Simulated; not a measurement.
# W2S8P2, a composed functional: a self-consistent calculation at fixed positions

Program: an electronic-structure code (development build), plane waves with its own PAW datasets. The cell is a known structure type with other elements put in, then strained and with its atoms displaced. It was generated, and needn't be a real material.

## Input

Lengths are in Å, energies in eV and positions fractional. Keys for the starting density, mixing and convergence are left out.

```yaml
crystal:
  lattice:
    - [5.367421, 3.69554, 0.077381]
    - [5.490474, -3.87995, 0.078423]
    - [0.113236, -0.002535, -6.515112]
  atoms:
    - { symbol: W, position: [0.509317, 0.455402, 0.001745] }
    - { symbol: S, position: [0.876527, 0.346648, 0.832491] }
    - { symbol: S, position: [0.663756, 0.101909, 0.130417] }
    - { symbol: S, position: [0.339723, 0.856333, 0.813147] }
    - { symbol: S, position: [0.130567, 0.670249, 0.193878] }
    - { symbol: S, position: [0.691131, 0.585613, 0.335598] }
    - { symbol: S, position: [0.394206, 0.345339, 0.672899] }
    - { symbol: W, position: [0.99193, 0.999379, 0.010486] }
    - { symbol: P, position: [0.554601, 0.026658, 0.8184] }
    - { symbol: P, position: [0.966237, 0.463517, 0.168638] }
    - { symbol: S, position: [0.120138, 0.11403, 0.330842] }
    - { symbol: S, position: [0.898662, 0.861336, 0.689756] }
kpoints:
  mp_grid: { grid: [3, 3, 3], shift: [0.0, 0.0, 0.0] }
magnetization:
  spin_polarized: false
scf:
  occupations: { method: tetrahedron }
  lower_state_search: "off"
hamiltonian:
  pseudopotentials: { kind: paw }
  xc: { exchange: r2scan, correlation: pbe }
basis:
  ecutwfc: 500
```

## Result

- Free energy: -29553.9189 eV per cell, -2462.8266 eV per atom (its zero depends on the PAW datasets)
- Valence electrons: 86
- k-points at the start of the run: 14
- Spin: not polarised

Electrons near each atom are the smooth valence density's integral over a sphere (radii in Å: W 1.40, S 1.32, P 1.39). The spheres may overlap, only waves up to 11 Å⁻¹ are summed, and the values aren't ionic charges.

| Atom | Electrons |
|---|---|
| W 1 | 12.18 |
| S 2 | 5.32 |
| S 3 | 5.74 |
| S 4 | 5.49 |
| S 5 | 5.61 |
| S 6 | 5.42 |
| S 7 | 5.27 |
| W 8 | 12.66 |
| P 9 | 4.79 |
| P 10 | 4.96 |
| S 11 | 5.20 |
| S 12 | 5.29 |

Long-wave Fourier components of the smooth valence density, as its integral over the cell times exp(-iG·r), in electrons:

| h k l | d, Å | Re | Im |
|---|---|---|---|
| 0 0 1 | 6.516 | 27.6 | 0.22 |
| 0 1 0 | 6.309 | 2.27 | -4.57 |
| 1 0 0 | 6.116 | 3.78 | 4.38 |
| 1 1 0 | 5.427 | 19.6 | 3.31 |
| 0 1 1 | 4.538 | 2.89 | 1.58 |
| 0 1 -1 | 4.528 | 1.11 | -8.57 |
| 1 0 1 | 4.462 | 0.86 | -4.34 |
| 1 0 -1 | 4.456 | -1.00 | 10.1 |
| 1 1 1 | 4.176 | 15.6 | 3.77 |
| 1 1 -1 | 4.164 | 21.5 | 4.04 |
| 1 -1 0 | 3.786 | 12.3 | -5.62 |
| 1 2 0 | 3.308 | 0.90 | 1.24 |
| 1 -1 -1 | 3.274 | 3.85 | 0.77 |
| 1 -1 1 | 3.273 | 2.67 | -0.32 |

This state isn't known to be the ground state.
